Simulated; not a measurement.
# Pd2Eu, r2SCAN: a self-consistent calculation at fixed positions

Program: an electronic-structure code (development build), plane waves with its own PAW datasets. The cell is strained, with displaced atoms. It was generated, and needn't be a real material.

## Input

Lengths are in Å, energies in eV and positions fractional. Keys for the starting density, mixing and convergence are left out.

```yaml
crystal:
  lattice:
    - [-0.010159, 4.131233, -0.005119]
    - [4.110971, -0.010159, 0.013422]
    - [2.03477, 2.066501, -4.791608]
  atoms:
    - { symbol: Pd, position: [0.769004, 0.264488, 0.485279] }
    - { symbol: Pd, position: [0.187503, 0.713502, 0.529084] }
    - { symbol: Eu, position: [0.952308, 0.026086, 0.000291] }
kpoints:
  mp_grid: { grid: [5, 5, 4], shift: [0.0, 0.0, 0.5] }
magnetization:
  spin_polarized: true
scf:
  occupations: { method: fermi_dirac }
hamiltonian:
  pseudopotentials: { kind: paw }
  xc: r2scan
basis:
  ecutwfc: 500
```

## Result

- Free energy: -22752.4571 eV per cell, -7584.1524 eV per atom (its zero depends on the PAW datasets)
- Energy extrapolated to zero smearing: -22752.3967 eV per cell
- Valence electrons: 53
- k-points at the start of the run: 50
- Spin: collinear
- Total spin moment of the cell: about 6.9 μB

Electrons near each atom are the smooth valence density's integral over a sphere (radii in Å: Pd 1.40, Eu 1.40). The spheres may overlap, only waves up to 11 Å⁻¹ are summed, and the values aren't ionic charges. The spin moments are the program's own, from other spheres that don't overlap.

| Atom | Electrons | Spin moment, μB |
|---|---|---|
| Pd 1 | 17.19 | -0.06 |
| Pd 2 | 17.19 | -0.06 |
| Eu 3 | 14.75 | 6.75 |

Long-wave Fourier components of the smooth valence density, as its integral over the cell times exp(-iG·r), in electrons:

| h k l | d, Å | Re | Im |
|---|---|---|---|
| 0 0 1 | 4.796 | -16.9 | 1.34 |
| 1 0 1 | 3.798 | 7.84 | 3.09 |
| 1 0 0 | 3.791 | 17.9 | 4.35 |
| 0 1 0 | 3.787 | 7.00 | -2.18 |
| 0 1 1 | 3.770 | 11.9 | -1.88 |
| 1 -1 0 | 2.921 | -14.1 | 2.76 |
| 1 1 1 | 2.907 | -12.2 | -2.23 |
| 0 1 -1 | 2.532 | 14.0 | -0.64 |
| 1 0 2 | 2.531 | 7.51 | 2.38 |
| 1 0 -1 | 2.525 | 0.35 | 1.06 |
| 0 1 2 | 2.516 | 10.4 | -1.41 |
| 1 -1 1 | 2.502 | 27.0 | 4.08 |
| 1 1 0 | 2.489 | 25.6 | 4.78 |
| 1 -1 -1 | 2.488 | 26.3 | 5.82 |

This state isn't known to be the ground state.
